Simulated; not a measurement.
# Tm4Ag2Ni4, r2SCAN: a self-consistent calculation at fixed positions

Program: an electronic-structure code (development build), plane waves with its own PAW datasets. The cell is a slab in vacuum. It was generated, and needn't be a real material.

## Input

Lengths are in Å, energies in eV and positions fractional. Keys for the starting density, mixing and convergence are left out.

```yaml
crystal:
  lattice:
    - [7.016035, 0.0, 0.0]
    - [0.001326, -3.268246, 0.0]
    - [0.0, 0.0, 22.78752536]
  atoms:
    - { symbol: Tm, position: [0.173357, 0.517786, 0.47702358] }
    - { symbol: Tm, position: [0.344648, 0.501245, 0.6269889] }
    - { symbol: Tm, position: [0.804615, 0.508717, 0.3730111] }
    - { symbol: Tm, position: [0.675405, 0.50764, 0.52485369] }
    - { symbol: Ag, position: [0.020719, 0.008789, 0.57331343] }
    - { symbol: Ag, position: [0.490408, 0.002606, 0.42130025] }
    - { symbol: Ni, position: [0.369229, 0.029514, 0.53895743] }
    - { symbol: Ni, position: [0.127277, 0.992542, 0.38031459] }
    - { symbol: Ni, position: [0.63214, 0.995149, 0.61422852] }
    - { symbol: Ni, position: [0.856074, 0.01658, 0.46400238] }
kpoints:
  mp_grid: { grid: [3, 6, 1], shift: [0.0, 0.5, 0.0] }
magnetization:
  spin_polarized: false
scf:
  occupations: { method: fermi_dirac }
  lower_state_search: standard
hamiltonian:
  pseudopotentials: { kind: paw }
  xc: r2scan
efield:
  axis: 3
  dipole_correction: true
  amplitude: 0.171
basis:
  ecutwfc: 500
```

## Result

- Free energy: -90274.1428 eV per cell, -9027.4143 eV per atom (its zero depends on the PAW datasets)
- Energy extrapolated to zero smearing: -90273.4849 eV per cell
- Valence electrons: 202
- k-points at the start of the run: 9
- Spin: not polarised

Electrons near each atom are the smooth valence density's integral over a sphere (radii in Å: Tm 1.40, Ag 1.40, Ni 1.38). The spheres may overlap, only waves up to 11 Å⁻¹ are summed, and the values aren't ionic charges.

| Atom | Electrons |
|---|---|
| Tm 1 | 21.18 |
| Tm 2 | 21.14 |
| Tm 3 | 21.03 |
| Tm 4 | 21.27 |
| Ag 5 | 18.21 |
| Ag 6 | 18.17 |
| Ni 7 | 18.05 |
| Ni 8 | 17.44 |
| Ni 9 | 17.67 |
| Ni 10 | 17.96 |

Long-wave Fourier components of the smooth valence density, as its integral over the cell times exp(-iG·r), in electrons:

| h k l | d, Å | Re | Im |
|---|---|---|---|
| 0 0 1 | 22.788 | -172 | -0.47 |
| 0 0 2 | 11.394 | 97.7 | -0.23 |
| 0 0 3 | 7.596 | -17.9 | 2.24 |
| 1 0 0 | 7.016 | -5.26 | 0.46 |
| 1 0 1 | 6.705 | 14.4 | -21.4 |
| 1 0 -1 | 6.705 | -6.77 | 20.8 |
| 1 0 2 | 5.974 | -13.8 | 28.9 |
| 1 0 -2 | 5.974 | 13.2 | -29.0 |
| 0 0 4 | 5.697 | -31.2 | -4.53 |
| 1 0 3 | 5.154 | 3.14 | -19.1 |
| 1 0 -3 | 5.154 | -10.4 | 19.9 |
| 0 0 5 | 4.558 | 35.6 | 5.67 |
| 1 0 4 | 4.423 | 10.5 | 0.42 |
| 1 0 -4 | 4.423 | 1.61 | -1.13 |

This state isn't known to be the ground state.
